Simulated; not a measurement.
# K4P4Ca2Sb2, a composed functional: a self-consistent calculation at fixed positions

Program: an electronic-structure code (development build), plane waves with its own PAW datasets. The cell is a slab in vacuum. It was generated, and needn't be a real material.

## Input

Lengths are in Å, energies in eV and positions fractional. Keys for the starting density, mixing and convergence are left out.

```yaml
crystal:
  lattice:
    - [6.716868, 0.0, 0.0]
    - [-3.403007, -8.244526, 0.0]
    - [0.0, 0.0, 22.59425817]
  atoms:
    - { symbol: K, position: [0.804252, 0.761625, 0.44113499] }
    - { symbol: K, position: [0.219962, 0.4903, 0.48395611] }
    - { symbol: K, position: [0.786625, 0.659695, 0.62379823] }
    - { symbol: K, position: [0.459399, 0.907959, 0.58430402] }
    - { symbol: P, position: [0.671492, 0.378418, 0.49266181] }
    - { symbol: P, position: [0.423228, 0.865344, 0.43924969] }
    - { symbol: P, position: [0.072941, 0.046888, 0.56674778] }
    - { symbol: P, position: [0.103573, 0.20622, 0.37620177] }
    - { symbol: Ca, position: [0.334371, 0.259104, 0.61021602] }
    - { symbol: Ca, position: [0.923209, 0.305835, 0.59968781] }
    - { symbol: Sb, position: [0.81822, 0.108501, 0.45890638] }
    - { symbol: Sb, position: [0.317123, 0.113796, 0.46787328] }
kpoints:
  mp_grid: { grid: [3, 3, 1], shift: [0.5, 0.0, 0.0] }
magnetization:
  spin_polarized: false
scf:
  occupations: { method: fermi_dirac }
  lower_state_search: "off"
hamiltonian:
  pseudopotentials: { kind: paw }
  xc: { exchange: r2scan, correlation: pbe }
efield:
  axis: 3
  dipole_correction: true
  amplitude: 0.061
basis:
  ecutwfc: 500
```

## Result

- Free energy: -25845.4615 eV per cell, -2153.7885 eV per atom (its zero depends on the PAW datasets)
- Energy extrapolated to zero smearing: -25845.3613 eV per cell
- Valence electrons: 106
- k-points at the start of the run: 5
- Spin: not polarised

Electrons near each atom are the smooth valence density's integral over a sphere (radii in Å: K 1.40, P 1.39, Ca 1.40, Sb 1.40). The spheres may overlap, only waves up to 11 Å⁻¹ are summed, and the values aren't ionic charges.

| Atom | Electrons |
|---|---|
| K 1 | 7.85 |
| K 2 | 7.85 |
| K 3 | 7.81 |
| K 4 | 7.85 |
| P 5 | 4.27 |
| P 6 | 4.31 |
| P 7 | 4.63 |
| P 8 | 4.16 |
| Ca 9 | 8.71 |
| Ca 10 | 8.38 |
| Sb 11 | 13.00 |
| Sb 12 | 12.98 |

Long-wave Fourier components of the smooth valence density, as its integral over the cell times exp(-iG·r), in electrons:

| h k l | d, Å | Re | Im |
|---|---|---|---|
| 0 0 1 | 22.594 | -92.9 | 8.26 |
| 0 0 2 | 11.297 | 60.4 | -9.02 |
| 0 1 0 | 8.245 | 17.7 | -21.8 |
| 0 1 1 | 7.745 | -15.8 | 13.2 |
| 0 1 -1 | 7.745 | -18.2 | 25.4 |
| 0 0 3 | 7.531 | -23.9 | -0.27 |
| 0 1 2 | 6.660 | 12.4 | -3.85 |
| 0 1 -2 | 6.660 | 17.0 | -22.7 |
| 1 -1 0 | 6.232 | 8.35 | 3.91 |
| 1 0 0 | 6.209 | 2.89 | -1.03 |
| 1 -1 1 | 6.008 | -1.22 | -4.44 |
| 1 -1 -1 | 6.008 | -10.5 | -3.58 |
| 1 0 1 | 5.987 | -2.58 | -0.07 |
| 1 0 -1 | 5.987 | -0.91 | 2.95 |

This state isn't known to be the ground state.
